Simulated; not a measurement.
# Ni2Ga2Fe4PBO4, PBEsol: a self-consistent calculation at fixed positions

Program: an electronic-structure code (development build), plane waves with its own PAW datasets. The cell is a stack of two films. It was generated, and needn't be a real material.

## Input

Lengths are in Å, energies in eV and positions fractional. Keys for the starting density, mixing and convergence are left out.

```yaml
crystal:
  lattice:
    - [4.125551, 0.00059, -0.000251]
    - [2.063301, 3.677683, -8.0e-05]
    - [-0.000632, 0.000129, 10.397098]
  atoms:
    - { symbol: Ni, position: [0.981864, 0.588337, 0.176916] }
    - { symbol: Ni, position: [0.330723, 0.911421, 0.463238] }
    - { symbol: Ga, position: [0.309036, 0.935038, 0.045363] }
    - { symbol: Ga, position: [0.638405, 0.280092, 0.319152] }
    - { symbol: Fe, position: [0.668873, 0.242396, 0.122987] }
    - { symbol: Fe, position: [0.016192, 0.59433, 0.391791] }
    - { symbol: Fe, position: [0.312661, 0.951039, 0.255721] }
    - { symbol: Fe, position: [0.651568, 0.270602, 0.534494] }
    - { symbol: P, position: [0.6892, 0.137402, 0.910609] }
    - { symbol: B, position: [0.045463, 0.48477, 0.815269] }
    - { symbol: O, position: [0.170466, 0.50201, 0.675877] }
    - { symbol: O, position: [0.952184, 0.240634, 0.817094] }
    - { symbol: O, position: [0.772042, 0.79393, 0.864651] }
    - { symbol: O, position: [0.312018, 0.426288, 0.907502] }
kpoints:
  mp_grid: { grid: [5, 5, 2], shift: [0.0, 0.5, 0.5] }
magnetization:
  spin_polarized: false
scf:
  occupations: { method: methfessel_paxton, width: 0.0844 }
  lower_state_search: "off"
hamiltonian:
  pseudopotentials: { kind: paw }
  xc: pbesol
basis:
  ecutwfc: 420
```

## Result

- Free energy: -40019.4212 eV per cell, -2858.5301 eV per atom (its zero depends on the PAW datasets)
- Energy extrapolated to zero smearing: -40019.4203 eV per cell
- Valence electrons: 158
- k-points at the start of the run: 25
- Spin: not polarised

Electrons near each atom are the smooth valence density's integral over a sphere (radii in Å: Ni 1.38, Ga 1.40, Fe 1.40, P 1.39, B 1.15, O 0.95). The spheres may overlap, only waves up to 11 Å⁻¹ are summed, and the values aren't ionic charges.

| Atom | Electrons |
|---|---|
| Ni 1 | 17.93 |
| Ni 2 | 17.82 |
| Ga 3 | 12.42 |
| Ga 4 | 13.05 |
| Fe 5 | 16.50 |
| Fe 6 | 15.89 |
| Fe 7 | 16.30 |
| Fe 8 | 15.45 |
| P 9 | 9.57 |
| B 10 | 6.52 |
| O 11 | 5.57 |
| O 12 | 6.11 |
| O 13 | 6.30 |
| O 14 | 6.24 |

Long-wave Fourier components of the smooth valence density, as its integral over the cell times exp(-iG·r), in electrons:

| h k l | d, Å | Re | Im |
|---|---|---|---|
| 0 0 1 | 10.397 | -5.79 | -44.2 |
| 0 0 2 | 5.199 | 3.29 | 6.12 |
| 0 1 0 | 3.677 | 0.08 | -8.85 |
| 1 1 0 | 3.599 | 1.64 | 3.51 |
| 1 0 0 | 3.598 | -1.71 | -5.34 |
| 0 1 1 | 3.467 | 7.59 | -5.83 |
| 0 1 -1 | 3.467 | -4.24 | 3.83 |
| 0 0 3 | 3.466 | -26.9 | -5.23 |
| 1 1 -1 | 3.401 | -1.48 | 1.08 |
| 1 1 1 | 3.401 | -11.6 | 2.92 |
| 1 0 -1 | 3.400 | 8.57 | 2.19 |
| 1 0 1 | 3.400 | 2.25 | 5.87 |
| 0 1 2 | 3.002 | 4.10 | 0.56 |
| 0 1 -2 | 3.002 | 22.5 | -2.28 |

This state isn't known to be the ground state.
